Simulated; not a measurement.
# Pt3S4Cs2, a composed functional: a self-consistent calculation at fixed positions

Program: an electronic-structure code (development build), plane waves with its own PAW datasets. The cell is strained, with displaced atoms. It was generated, and needn't be a real material.

## Input

Lengths are in Å, energies in eV and positions fractional. Keys for the starting density, mixing and convergence are left out.

```yaml
crystal:
  lattice:
    - [-5.428908, 0.014179, 3.02977]
    - [5.54818, -0.024106, 3.232476]
    - [0.035663, 6.845068, 3.120559]
  atoms:
    - { symbol: Pt, position: [0.998807, 0.000651, 0.005806] }
    - { symbol: S, position: [0.738223, 0.04857, 0.238562] }
    - { symbol: S, position: [0.294474, 0.95392, 0.762663] }
    - { symbol: S, position: [0.961422, 0.29505, 0.757597] }
    - { symbol: S, position: [0.05328, 0.72608, 0.23969] }
    - { symbol: Pt, position: [0.003787, 0.499645, 0.994554] }
    - { symbol: Pt, position: [0.511534, 0.003653, 0.988566] }
    - { symbol: Cs, position: [0.654199, 0.647194, 0.674847] }
    - { symbol: Cs, position: [0.342034, 0.335332, 0.320465] }
kpoints:
  mp_grid: { grid: [4, 4, 3], shift: [0.5, 0.0, 0.0] }
magnetization:
  spin_polarized: false
scf:
  occupations: { method: fermi_dirac, width: 0.0118 }
  lower_state_search: "off"
hamiltonian:
  pseudopotentials: { kind: paw }
  xc: { exchange: { rpbe: 0.87, b88: 0.13 }, correlation: vwn5 }
basis:
  ecutwfc: 420
```

## Result

- Free energy: -53085.5068 eV per cell, -5898.3896 eV per atom (its zero depends on the PAW datasets)
- Energy extrapolated to zero smearing: -53085.5068 eV per cell
- Valence electrons: 96
- k-points at the start of the run: 24
- Spin: not polarised

Electrons near each atom are the smooth valence density's integral over a sphere (radii in Å: Pt 1.40, S 1.32, Cs 1.40). The spheres may overlap, only waves up to 11 Å⁻¹ are summed, and the values aren't ionic charges.

| Atom | Electrons |
|---|---|
| Pt 1 | 17.06 |
| S 2 | 5.44 |
| S 3 | 5.44 |
| S 4 | 5.44 |
| S 5 | 5.38 |
| Pt 6 | 16.97 |
| Pt 7 | 17.04 |
| Cs 8 | 6.74 |
| Cs 9 | 6.73 |

Long-wave Fourier components of the smooth valence density, as the integral over the cell of the density times exp(-iG·r), in electrons:

| h k l | d, Å | Re | Im |
|---|---|---|---|
| 0 0 1 | 6.850 | 43.8 | 1.02 |
| 1 -1 0 | 5.486 | -11.8 | 1.11 |
| 0 1 0 | 5.136 | 15.1 | -0.73 |
| 0 1 1 | 5.114 | 15.8 | -1.33 |
| 1 0 1 | 4.986 | 15.6 | -1.28 |
| 1 0 0 | 4.983 | 15.4 | 0.53 |
| 1 -1 1 | 4.296 | -18.6 | -1.54 |
| 1 -1 -1 | 4.267 | -18.6 | 4.18 |
| 0 1 -1 | 3.531 | 16.0 | 0.44 |
| 0 1 2 | 3.510 | 15.6 | 0.33 |
| 1 0 2 | 3.475 | 15.5 | -0.84 |
| 1 0 -1 | 3.472 | 15.7 | 2.12 |
| 0 0 2 | 3.425 | 18.9 | 1.52 |
| 1 -2 0 | 3.131 | -0.21 | 0.51 |

This state isn't known to be the ground state.
